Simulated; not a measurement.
# Zr4Cu2S8Se, PBE +U: a self-consistent calculation at fixed positions

Program: an electronic-structure code (development build), plane waves with its own PAW datasets. The cell is a crystal's, with a point defect. It was generated, and needn't be a real material.

## Input

Lengths are in Å, energies in eV and positions fractional. Keys for the starting density, mixing and convergence are left out.

```yaml
crystal:
  lattice:
    - [0.035625, 5.333029, 5.401142]
    - [5.41558, 0.09879, 5.337977]
    - [5.471876, 5.32616, 0.042494]
  atoms:
    - { symbol: Zr, position: [0.564587, 0.635583, 0.676917] }
    - { symbol: Zr, position: [0.08353, 0.624315, 0.630503] }
    - { symbol: Zr, position: [0.617327, 0.619253, 0.119323] }
    - { symbol: Zr, position: [0.605206, 0.182675, 0.61778] }
    - { symbol: Cu, position: [0.999697, 0.966255, 0.057361], spin: 1.0 }
    - { symbol: Cu, position: [0.22974, 0.305505, 0.23307], spin: 1.0 }
    - { symbol: S, position: [0.373902, 0.398181, 0.343631] }
    - { symbol: S, position: [0.375083, 0.879886, 0.895468] }
    - { symbol: S, position: [0.413007, 0.33788, 0.879057] }
    - { symbol: S, position: [0.885189, 0.430446, 0.866387] }
    - { symbol: S, position: [0.842353, 0.365877, 0.411478] }
    - { symbol: S, position: [0.850825, 0.904052, 0.885069] }
    - { symbol: S, position: [0.419124, 0.795848, 0.406946] }
    - { symbol: S, position: [0.89296, 0.871839, 0.402594] }
    - { symbol: Se, position: [0.979737, 0.191527, 0.17835] }
kpoints:
  mp_grid: { grid: [3, 3, 3], shift: [0.5, 0.0, 0.0] }
magnetization:
  spin_polarized: true
scf:
  occupations: { method: fermi_dirac }
  lower_state_search: "off"
hamiltonian:
  pseudopotentials: { kind: paw }
  xc: pbe
  hubbard:
    projectors: all-electron-ortho-atomic
    sites: [{ species: Cu, l: d, u_eff: 2.02 }]
total_charge: 2
basis:
  ecutwfc: 420
```

## Result

- Free energy: -42699.9674 eV per cell, -2846.6645 eV per atom (its zero depends on the PAW datasets)
- Energy extrapolated to zero smearing: -42699.8990 eV per cell
- Valence electrons: 148
- k-points at the start of the run: 14
- Spin: collinear, with every site's spin moment under 0.01 μB

Electrons near each atom are the smooth valence density's integral over a sphere (radii in Å: Zr 1.40, Cu 1.40, S 1.32, Se 1.40). The spheres may overlap, only waves up to 11 Å⁻¹ are summed, and the values aren't ionic charges.

| Atom | Electrons |
|---|---|
| Zr 1 | 10.02 |
| Zr 2 | 10.36 |
| Zr 3 | 10.03 |
| Zr 4 | 10.13 |
| Cu 5 | 18.75 |
| Cu 6 | 18.51 |
| S 7 | 5.44 |
| S 8 | 5.43 |
| S 9 | 5.52 |
| S 10 | 5.81 |
| S 11 | 5.60 |
| S 12 | 5.23 |
| S 13 | 5.46 |
| S 14 | 5.68 |
| Se 15 | 15.33 |

Long-wave Fourier components of the smooth valence density, as its integral over the cell times exp(-iG·r), in electrons:

| h k l | d, Å | Re | Im |
|---|---|---|---|
| 1 1 1 | 6.247 | -3.90 | -13.1 |
| 1 0 0 | 6.192 | 16.3 | -1.68 |
| 0 0 1 | 6.179 | 13.0 | -19.7 |
| 0 1 0 | 6.093 | -1.83 | -12.7 |
| 0 1 1 | 5.425 | -8.00 | -7.94 |
| 1 1 0 | 5.348 | 11.4 | -4.14 |
| 1 0 1 | 5.279 | 3.67 | -21.7 |
| 1 1 2 | 3.816 | 18.0 | -6.28 |
| 1 0 -1 | 3.816 | 33.5 | 18.6 |
| 1 2 1 | 3.801 | 20.3 | 5.89 |
| 2 1 1 | 3.795 | 26.4 | -23.9 |
| 1 -1 0 | 3.751 | 33.3 | 14.1 |
| 0 1 -1 | 3.720 | 40.9 | 2.92 |
| 1 2 2 | 3.277 | 7.67 | -15.1 |

This state isn't known to be the ground state.
